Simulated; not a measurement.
# Sn4Ga2Nb10, PBE: a self-consistent calculation at fixed positions

Program: an electronic-structure code (development build), plane waves with its own PAW datasets. The cell is strained, with displaced atoms. It was generated, and needn't be a real material.

## Input

Lengths are in Å, energies in eV and positions fractional. Keys for the starting density, mixing and convergence are left out.

```yaml
crystal:
  lattice:
    - [0.030616, -0.009185, 5.304867]
    - [5.31698, -5.341398, 2.693126]
    - [5.380633, 5.435667, -2.630522]
  atoms:
    - { symbol: Sn, position: [0.653005, 0.503395, 0.829582] }
    - { symbol: Sn, position: [0.17758, 0.153974, 0.482175] }
    - { symbol: Sn, position: [0.336378, 0.496738, 0.156651] }
    - { symbol: Sn, position: [0.842233, 0.840913, 0.497867] }
    - { symbol: Ga, position: [0.244679, 0.004767, 0.992039] }
    - { symbol: Ga, position: [0.731637, 0.988494, 0.993655] }
    - { symbol: Nb, position: [0.748177, 0.510834, 0.499739] }
    - { symbol: Nb, position: [0.25719, 0.487536, 0.494662] }
    - { symbol: Nb, position: [0.23773, 0.858565, 0.293634] }
    - { symbol: Nb, position: [0.077466, 0.687369, 0.848432] }
    - { symbol: Nb, position: [0.773564, 0.144073, 0.707201] }
    - { symbol: Nb, position: [0.930299, 0.302764, 0.156294] }
    - { symbol: Nb, position: [0.273497, 0.288743, 0.847979] }
    - { symbol: Nb, position: [0.429834, 0.85289, 0.697969] }
    - { symbol: Nb, position: [0.723305, 0.69526, 0.15055] }
    - { symbol: Nb, position: [0.565372, 0.157195, 0.271509] }
kpoints:
  mp_grid: { grid: [4, 3, 3], shift: [0.5, 0.0, 0.5] }
magnetization:
  spin_polarized: false
scf:
  occupations: { method: fermi_dirac }
  lower_state_search: "off"
hamiltonian:
  pseudopotentials: { kind: paw }
  xc: pbe
basis:
  ecutwfc: 420
```

## Result

- Free energy: -77188.8383 eV per cell, -4824.3024 eV per atom (its zero depends on the PAW datasets)
- Energy extrapolated to zero smearing: -77188.6540 eV per cell
- Valence electrons: 212
- k-points at the start of the run: 18
- Spin: not polarised

Electrons near each atom are the smooth valence density's integral over a sphere (radii in Å: Sn 1.40, Ga 1.40, Nb 1.40). The spheres may overlap, only waves up to 11 Å⁻¹ are summed, and the values aren't ionic charges.

| Atom | Electrons |
|---|---|
| Sn 1 | 12.59 |
| Sn 2 | 12.63 |
| Sn 3 | 12.64 |
| Sn 4 | 12.56 |
| Ga 5 | 12.37 |
| Ga 6 | 12.36 |
| Nb 7 | 11.40 |
| Nb 8 | 11.42 |
| Nb 9 | 11.23 |
| Nb 10 | 11.22 |
| Nb 11 | 11.20 |
| Nb 12 | 11.28 |
| Nb 13 | 11.23 |
| Nb 14 | 11.23 |
| Nb 15 | 11.24 |
| Nb 16 | 11.27 |

Long-wave Fourier components of the smooth valence density, as its integral over the cell times exp(-iG·r), in electrons:

| h k l | d, Å | Re | Im |
|---|---|---|---|
| 0 0 1 | 7.656 | 4.02 | -0.97 |
| 0 1 0 | 7.522 | 2.73 | -0.51 |
| 0 1 -1 | 5.383 | 7.01 | -1.78 |
| 0 1 1 | 5.348 | 2.97 | -0.63 |
| 1 1 0 | 4.774 | -3.99 | -1.08 |
| 1 1 -1 | 4.765 | 0.91 | 0.79 |
| 1 0 0 | 4.752 | -3.80 | -1.95 |
| 1 0 -1 | 4.730 | -0.80 | 0.67 |
| 0 0 2 | 3.828 | 6.37 | 1.38 |
| 0 2 0 | 3.761 | 12.9 | -1.00 |
| 1 1 1 | 3.585 | 3.19 | 2.37 |
| 1 0 1 | 3.580 | -9.77 | -0.18 |
| 1 1 -2 | 3.573 | -11.5 | 2.43 |
| 1 2 -1 | 3.564 | 3.59 | 1.54 |

This state isn't known to be the ground state.
